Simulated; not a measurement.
# Pt3Zr3Sr3, PBE: a self-consistent calculation at fixed positions

Program: an electronic-structure code (development build), plane waves with its own PAW datasets. The cell is a known structure type with other elements put in, at an estimated volume. It was generated, and needn't be a real material.

## Input

Lengths are in Å, energies in eV and positions fractional. Keys for the starting density, mixing and convergence are left out.

```yaml
crystal:
  lattice:
    - [7.699687, 0.0, 0.0]
    - [-3.849844, 6.668129, 0.0]
    - [0.0, 0.0, 3.850896]
  atoms:
    - { symbol: Pt, position: [0.0, 0.0, 0.5] }
    - { symbol: Zr, position: [0.602, 0.0, 0.5] }
    - { symbol: Zr, position: [0.398, 0.398, 0.5] }
    - { symbol: Zr, position: [0.0, 0.602, 0.5] }
    - { symbol: Sr, position: [0.265, 0.0, 0.0] }
    - { symbol: Sr, position: [0.735, 0.735, 0.0] }
    - { symbol: Sr, position: [0.0, 0.265, 0.0] }
    - { symbol: Pt, position: [0.3333, 0.6667, 0.0] }
    - { symbol: Pt, position: [0.6667, 0.3333, 0.0] }
kpoints:
  mp_grid: { grid: [3, 3, 5], shift: [0.0, 0.0, 0.5] }
magnetization:
  spin_polarized: false
scf:
  occupations: { method: fermi_dirac }
  lower_state_search: "off"
hamiltonian:
  pseudopotentials: { kind: paw }
  xc: pbe
basis:
  ecutwfc: 420
```

## Result

- Free energy: -60752.8864 eV per cell, -6750.3207 eV per atom (its zero depends on the PAW datasets)
- Energy extrapolated to zero smearing: -60752.6578 eV per cell
- Valence electrons: 120
- k-points at the start of the run: 12
- Spin: not polarised

Electrons near each atom are the smooth valence density's integral over a sphere (radii in Å: Pt 1.40, Zr 1.40, Sr 1.40). The spheres may overlap, only waves up to 11 Å⁻¹ are summed, and the values aren't ionic charges.

| Atom | Electrons |
|---|---|
| Pt 1 | 17.21 |
| Zr 2 | 9.92 |
| Zr 3 | 9.92 |
| Zr 4 | 9.92 |
| Sr 5 | 8.43 |
| Sr 6 | 8.43 |
| Sr 7 | 8.43 |
| Pt 8 | 17.02 |
| Pt 9 | 17.02 |

Long-wave Fourier components of the smooth valence density, as its integral over the cell times exp(-iG·r), in electrons:

| h k l | d, Å | Re | Im |
|---|---|---|---|
| 0 1 0 | 6.668 | 0.59 | 0.00 |
| 1 0 0 | 6.668 | 0.59 | 0.00 |
| 1 -1 0 | 6.668 | 0.57 | 0.00 |
| 0 0 1 | 3.851 | 8.69 | 0.00 |
| 1 1 0 | 3.850 | 22.6 | 3.09 |
| 1 -2 0 | 3.850 | 22.6 | 3.09 |
| 2 -1 0 | 3.850 | 22.6 | -3.09 |
| 0 1 1 | 3.335 | -15.7 | 0.00 |
| 0 1 -1 | 3.335 | -15.7 | 0.00 |
| 1 0 1 | 3.335 | -15.7 | 0.00 |
| 1 0 -1 | 3.335 | -15.7 | 0.00 |
| 1 -1 1 | 3.335 | -15.7 | 0.00 |
| 1 -1 -1 | 3.335 | -15.7 | 0.00 |
| 0 2 0 | 3.334 | 5.27 | 0.00 |

This state isn't known to be the ground state.
